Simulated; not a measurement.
# SrFeO2, PBE: a self-consistent calculation at fixed positions

Program: an electronic-structure code (development build), plane waves with its own PAW datasets. The cell is strained, with displaced atoms. It was generated, and needn't be a real material.

## Input

Lengths are in Å, energies in eV and positions fractional. Keys for the starting density, mixing and convergence are left out.

```yaml
crystal:
  lattice:
    - [3.946246, 0.009574, 0.004911]
    - [0.009574, 3.949145, 0.010347]
    - [0.004276, 0.009008, 3.425656]
  atoms:
    - { symbol: Sr, position: [0.491366, 0.505505, 0.525151] }
    - { symbol: Fe, position: [0.024133, 0.997909, 0.970219] }
    - { symbol: O, position: [0.522243, 0.919313, 0.966956] }
    - { symbol: O, position: [0.966873, 0.465583, 0.068511] }
kpoints:
  mp_grid: { grid: [5, 5, 5], shift: [0.5, 0.0, 0.0] }
magnetization:
  spin_polarized: true
scf:
  occupations: { method: fermi_dirac }
hamiltonian:
  pseudopotentials: { kind: paw }
  xc: pbe
basis:
  ecutwfc: 420
```

## Result

- Free energy: -9161.5584 eV per cell, -2290.3896 eV per atom (its zero depends on the PAW datasets)
- Energy extrapolated to zero smearing: -9161.5207 eV per cell
- Valence electrons: 38
- k-points at the start of the run: 63
- Spin: collinear
- Total spin moment of the cell: about 3.4 μB

Electrons near each atom are the smooth valence density's integral over a sphere (radii in Å: Sr 1.40, Fe 1.40, O 0.95). The spheres may overlap, only waves up to 11 Å⁻¹ are summed, and the values aren't ionic charges. The spin moments are the program's own, from other spheres that don't overlap.

| Atom | Electrons | Spin moment, μB |
|---|---|---|
| Sr 1 | 8.26 | 0.00 |
| Fe 2 | 15.83 | 2.81 |
| O 3 | 5.70 | 0.14 |
| O 4 | 5.67 | 0.15 |

Long-wave Fourier components of the smooth valence density, as its integral over the cell times exp(-iG·r), in electrons:

| h k l | d, Å | Re | Im |
|---|---|---|---|
| 0 1 0 | 3.949 | 6.17 | 1.77 |
| 1 0 0 | 3.946 | 6.48 | -0.50 |
| 0 0 1 | 3.426 | 15.7 | 2.06 |
| 1 1 0 | 2.798 | 7.16 | -4.77 |
| 1 -1 0 | 2.785 | 7.27 | 1.22 |
| 0 1 1 | 2.594 | 13.0 | 4.84 |
| 1 0 1 | 2.590 | 14.0 | -1.20 |
| 1 0 -1 | 2.584 | 12.9 | 1.16 |
| 0 1 -1 | 2.581 | 14.5 | -2.56 |
| 1 1 1 | 2.173 | 0.09 | -1.03 |
| 1 -1 -1 | 2.163 | 0.53 | -2.62 |
| 1 1 -1 | 2.161 | 0.30 | -6.46 |
| 1 -1 1 | 2.159 | 0.17 | 3.24 |
| 0 2 0 | 1.974 | 14.9 | 3.85 |

This state isn't known to be the ground state.
